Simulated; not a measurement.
# EuCu5, PBE: a self-consistent calculation at fixed positions

Program: an electronic-structure code (development build), plane waves with its own PAW datasets. The cell is a known structure type with other elements put in, at an estimated volume. It was generated, and needn't be a real material.

## Input

Lengths are in Å, energies in eV and positions fractional. Keys for the starting density, mixing and convergence are left out.

```yaml
crystal:
  lattice:
    - [0.0, 3.46052, 3.46052]
    - [3.46052, 0.0, 3.46052]
    - [3.46052, 3.46052, 0.0]
  atoms:
    - { symbol: Eu, position: [0.0, 0.0, 0.0] }
    - { symbol: Cu, position: [0.625, 0.625, 0.625] }
    - { symbol: Cu, position: [0.125, 0.625, 0.625] }
    - { symbol: Cu, position: [0.625, 0.625, 0.125] }
    - { symbol: Cu, position: [0.625, 0.125, 0.625] }
    - { symbol: Cu, position: [0.25, 0.25, 0.25] }
kpoints:
  mp_grid: { grid: [5, 5, 5], shift: [0.0, 0.0, 0.0] }
magnetization:
  spin_polarized: false
scf:
  occupations: { method: methfessel_paxton, width: 0.1456 }
  lower_state_search: "off"
hamiltonian:
  pseudopotentials: { kind: paw }
  xc: pbe
basis:
  ecutwfc: 420
```

## Result

- Free energy: -41885.8858 eV per cell, -6980.9810 eV per atom (its zero depends on the PAW datasets)
- Energy extrapolated to zero smearing: -41885.8744 eV per cell
- Valence electrons: 112
- k-points at the start of the run: 10
- Spin: not polarised

Electrons near each atom are the smooth valence density's integral over a sphere (radii in Å: Eu 1.40, Cu 1.40). The spheres may overlap, only waves up to 11 Å⁻¹ are summed, and the values aren't ionic charges.

| Atom | Electrons |
|---|---|
| Eu 1 | 14.86 |
| Cu 2 | 18.91 |
| Cu 3 | 18.91 |
| Cu 4 | 18.91 |
| Cu 5 | 18.91 |
| Cu 6 | 18.32 |

Long-wave Fourier components of the smooth valence density, as the integral over the cell of the density times exp(-iG·r), in electrons:

| h k l | d, Å | Re | Im |
|---|---|---|---|
| 0 1 0 | 3.996 | -10.9 | 6.70 |
| 1 0 0 | 3.996 | -10.9 | 6.70 |
| 0 0 1 | 3.996 | -10.9 | 6.70 |
| 1 1 1 | 3.996 | -10.9 | -6.70 |
| 1 1 0 | 3.461 | -4.65 | 0.00 |
| 0 1 1 | 3.461 | -4.65 | 0.00 |
| 1 0 1 | 3.461 | -4.65 | 0.00 |
| 1 -1 0 | 2.447 | 20.8 | 0.00 |
| 0 1 -1 | 2.447 | 20.8 | 0.00 |
| 1 0 -1 | 2.447 | 20.8 | 0.00 |
| 1 2 1 | 2.447 | 20.8 | 0.00 |
| 2 1 1 | 2.447 | 20.8 | 0.00 |
| 1 1 2 | 2.447 | 20.8 | 0.00 |
| 0 2 1 | 2.087 | 22.8 | 28.3 |

A later search on this cell and these settings reached a state 5.5 meV per atom lower, so the state above isn't the ground state. Spin polarisation was switched off, and a magnetic state may lie much lower.
